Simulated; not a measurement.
# Rh2TbSi2, r2SCAN +U: a self-consistent calculation at fixed positions

Program: an electronic-structure code (development build), plane waves with its own PAW datasets. The cell matches entry 1537997 of the Crystallography Open Database, at 0.961 times its volume per atom.

## Input

Lengths are in Å, energies in eV and positions fractional. Keys for the starting density, mixing and convergence are left out.

```yaml
crystal:
  lattice:
    - [-1.99209272, 1.99209272, 4.90991395]
    - [1.99209272, -1.99209272, 4.90991395]
    - [1.99209272, 1.99209272, -4.90991395]
  atoms:
    - { symbol: Rh, position: [0.75, 0.25, 0.5], spin: 1.0 }
    - { symbol: Rh, position: [0.25, 0.75, 0.5], spin: 1.0 }
    - { symbol: Tb, position: [0.0, 0.0, 0.0], spin: 6.0 }
    - { symbol: Si, position: [0.377, 0.377, 0.0] }
    - { symbol: Si, position: [0.623, 0.623, 0.0] }
kpoints:
  mp_grid: { grid: [5, 5, 6], shift: [0.0, 0.0, 0.5] }
magnetization:
  spin_polarized: true
scf:
  occupations: { method: fermi_dirac }
hamiltonian:
  pseudopotentials: { kind: paw }
  xc: r2scan
  hubbard:
    projectors: atomic
    sites:
      - { species: Rh, l: d, u_eff: 3.05 }
      - { species: Tb, l: f, u_eff: 4.98 }
basis:
  ecutwfc: 500
```

## Result

- Free energy: -24068.7118 eV per cell, -4813.7424 eV per atom (its zero depends on the PAW datasets)
- Energy extrapolated to zero smearing: -24068.6787 eV per cell
- Valence electrons: 61
- k-points at the start of the run: 75 (the crystal's symmetry wasn't imposed)
- Spin: collinear
- Total spin moment of the cell: about 6.3 μB

Electrons near each atom are the smooth valence density's integral over a sphere (radii in Å: Rh 1.40, Tb 1.40, Si 1.40). The spheres may overlap, only waves up to 11 Å⁻¹ are summed, and the values aren't ionic charges. The spin moments are the program's own, from other spheres that don't overlap.

| Atom | Electrons | Spin moment, μB |
|---|---|---|
| Rh 1 | 16.81 | 0.01 |
| Rh 2 | 16.81 | 0.01 |
| Tb 3 | 16.72 | 6.12 |
| Si 4 | 4.05 | -0.01 |
| Si 5 | 4.05 | -0.01 |

Long-wave Fourier components of the smooth valence density, as its integral over the cell times exp(-iG·r), in electrons:

| h k l | d, Å | Re | Im |
|---|---|---|---|
| 1 1 -1 | 4.910 | -13.1 | 0.00 |
| 0 1 0 | 3.692 | 10.7 | 0.00 |
| 0 1 -1 | 3.692 | 10.7 | 0.00 |
| 1 0 0 | 3.692 | 10.7 | 0.00 |
| 1 0 -1 | 3.692 | 10.7 | 0.00 |
| 0 0 1 | 2.817 | -7.80 | 0.00 |
| 1 -1 0 | 2.817 | -7.81 | 0.00 |
| 1 2 -2 | 2.529 | 10.6 | 0.00 |
| 1 2 -1 | 2.529 | 10.6 | 0.00 |
| 2 1 -2 | 2.529 | 10.6 | 0.00 |
| 2 1 -1 | 2.529 | 10.6 | 0.00 |
| 2 2 -2 | 2.455 | 26.1 | 0.00 |
| 0 2 -1 | 2.444 | 27.1 | 0.00 |
| 1 1 0 | 2.444 | 27.1 | 0.00 |

This state isn't known to be the ground state. An open f shell has many self-consistent states, and a run often ends in a higher one.
